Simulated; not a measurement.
# W2C2, a composed functional: a self-consistent calculation at fixed positions

Program: an electronic-structure code (development build), plane waves with its own PAW datasets. The cell is disordered. It was generated, and needn't be a real material.

## Input

Lengths are in Å, energies in eV and positions fractional. Keys for the starting density, mixing and convergence are left out.

```yaml
crystal:
  lattice:
    - [3.512662, 0.077235, -0.586765]
    - [0.305162, 3.752495, 0.185182]
    - [-0.210014, -0.490624, 3.329591]
  atoms:
    - { symbol: W, position: [0.845993, 0.219735, 0.371776] }
    - { symbol: W, position: [0.406877, 0.588752, 0.814197] }
    - { symbol: C, position: [0.373852, 0.920173, 0.352258] }
    - { symbol: C, position: [0.201949, 0.120349, 0.944577] }
kpoints:
  mp_grid: { grid: [5, 5, 6], shift: [0.5, 0.0, 0.0] }
magnetization:
  spin_polarized: false
scf:
  occupations: { method: fermi_dirac, width: 0.0108 }
  lower_state_search: "off"
hamiltonian:
  pseudopotentials: { kind: paw }
  xc: { exchange: r2scan, correlation: pbe }
basis:
  ecutwfc: 500
```

## Result

- Free energy: -21288.3602 eV per cell, -5322.0901 eV per atom (its zero depends on the PAW datasets)
- Energy extrapolated to zero smearing: -21288.3599 eV per cell
- Valence electrons: 36
- k-points at the start of the run: 76
- Spin: not polarised

Electrons near each atom are the smooth valence density's integral over a sphere (radii in Å: W 1.40, C 1.06). The spheres may overlap, only waves up to 11 Å⁻¹ are summed, and the values aren't ionic charges.

| Atom | Electrons |
|---|---|
| W 1 | 13.12 |
| W 2 | 13.15 |
| C 3 | 4.32 |
| C 4 | 4.33 |

Long-wave Fourier components of the smooth valence density, as its integral over the cell times exp(-iG·r), in electrons:

| h k l | d, Å | Re | Im |
|---|---|---|---|
| 0 1 0 | 3.740 | -1.57 | -4.69 |
| 1 0 0 | 3.460 | -3.33 | -2.11 |
| 0 0 1 | 3.273 | -1.60 | 0.49 |
| 1 0 -1 | 2.691 | -9.84 | 0.09 |
| 1 1 0 | 2.637 | 10.7 | -6.23 |
| 0 1 -1 | 2.571 | 3.38 | 9.87 |
| 1 -1 0 | 2.453 | -1.81 | 7.67 |
| 0 1 1 | 2.368 | -7.56 | -2.66 |
| 1 1 -1 | 2.326 | 0.83 | -0.38 |
| 1 0 1 | 2.153 | 2.47 | -8.52 |
| 1 -1 -1 | 2.066 | 6.06 | -6.07 |
| 1 -1 1 | 1.873 | 2.66 | 3.26 |
| 0 2 0 | 1.870 | -0.99 | -4.51 |
| 1 1 1 | 1.859 | -2.51 | 1.57 |

This state isn't known to be the ground state.
